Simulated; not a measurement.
# F6AgSn, PBE: a self-consistent calculation at fixed positions

Program: an electronic-structure code (development build), plane waves with its own PAW datasets. The cell is strained, with displaced atoms. It was generated, and needn't be a real material.

## Input

Lengths are in Å, energies in eV and positions fractional. Keys for the starting density, mixing and convergence are left out.

```yaml
crystal:
  lattice:
    - [5.234289, -0.060196, -0.023818]
    - [-2.597027, 4.687924, -0.068353]
    - [0.078468, -2.864434, 5.086629]
  atoms:
    - { symbol: F, position: [0.242302, 0.838356, 0.721223] }
    - { symbol: F, position: [0.755273, 0.144843, 0.260652] }
    - { symbol: F, position: [0.591615, 0.460551, 0.736519] }
    - { symbol: F, position: [0.426506, 0.574223, 0.291148] }
    - { symbol: F, position: [0.872208, 0.129353, 0.730416] }
    - { symbol: F, position: [0.132358, 0.87114, 0.262399] }
    - { symbol: Ag, position: [0.000718, 0.997894, 0.997354] }
    - { symbol: Sn, position: [0.513098, 0.990992, 0.49284] }
kpoints:
  mp_grid: { grid: [4, 5, 4], shift: [0.5, 0.0, 0.5] }
magnetization:
  spin_polarized: false
scf:
  occupations: { method: fermi_dirac }
  lower_state_search: "off"
hamiltonian:
  pseudopotentials: { kind: paw }
  xc: pbe
basis:
  ecutwfc: 420
```

## Result

- Free energy: -18463.2664 eV per cell, -2307.9083 eV per atom (its zero depends on the PAW datasets)
- Energy extrapolated to zero smearing: -18463.1846 eV per cell
- Valence electrons: 75
- k-points at the start of the run: 40
- Spin: not polarised

Electrons near each atom are the smooth valence density's integral over a sphere (radii in Å: F 0.96, Ag 1.40, Sn 1.40). The spheres may overlap, only waves up to 11 Å⁻¹ are summed, and the values aren't ionic charges.

| Atom | Electrons |
|---|---|
| F 1 | 6.68 |
| F 2 | 6.70 |
| F 3 | 6.67 |
| F 4 | 6.79 |
| F 5 | 6.72 |
| F 6 | 6.68 |
| Ag 7 | 17.79 |
| Sn 8 | 12.96 |

Long-wave Fourier components of the smooth valence density, as its integral over the cell times exp(-iG·r), in electrons:

| h k l | d, Å | Re | Im |
|---|---|---|---|
| 0 0 1 | 5.037 | 0.05 | -0.11 |
| 0 1 -1 | 4.412 | 2.15 | 0.10 |
| 1 0 0 | 4.388 | 3.29 | 1.26 |
| 1 -1 0 | 4.385 | 2.52 | 1.98 |
| 0 1 0 | 4.019 | 28.2 | 2.36 |
| 1 -1 1 | 3.909 | 28.3 | -1.20 |
| 1 0 -1 | 3.852 | 27.4 | -0.95 |
| 1 0 1 | 2.945 | 18.6 | 1.00 |
| 1 -1 -1 | 2.918 | 16.1 | -2.99 |
| 0 1 -2 | 2.890 | 16.9 | 0.96 |
| 1 -2 1 | 2.679 | 2.12 | -1.92 |
| 1 1 -1 | 2.661 | 7.96 | -0.33 |
| 2 -1 0 | 2.617 | 2.45 | -1.39 |
| 0 1 1 | 2.571 | 6.80 | -2.20 |

This state isn't known to be the ground state.
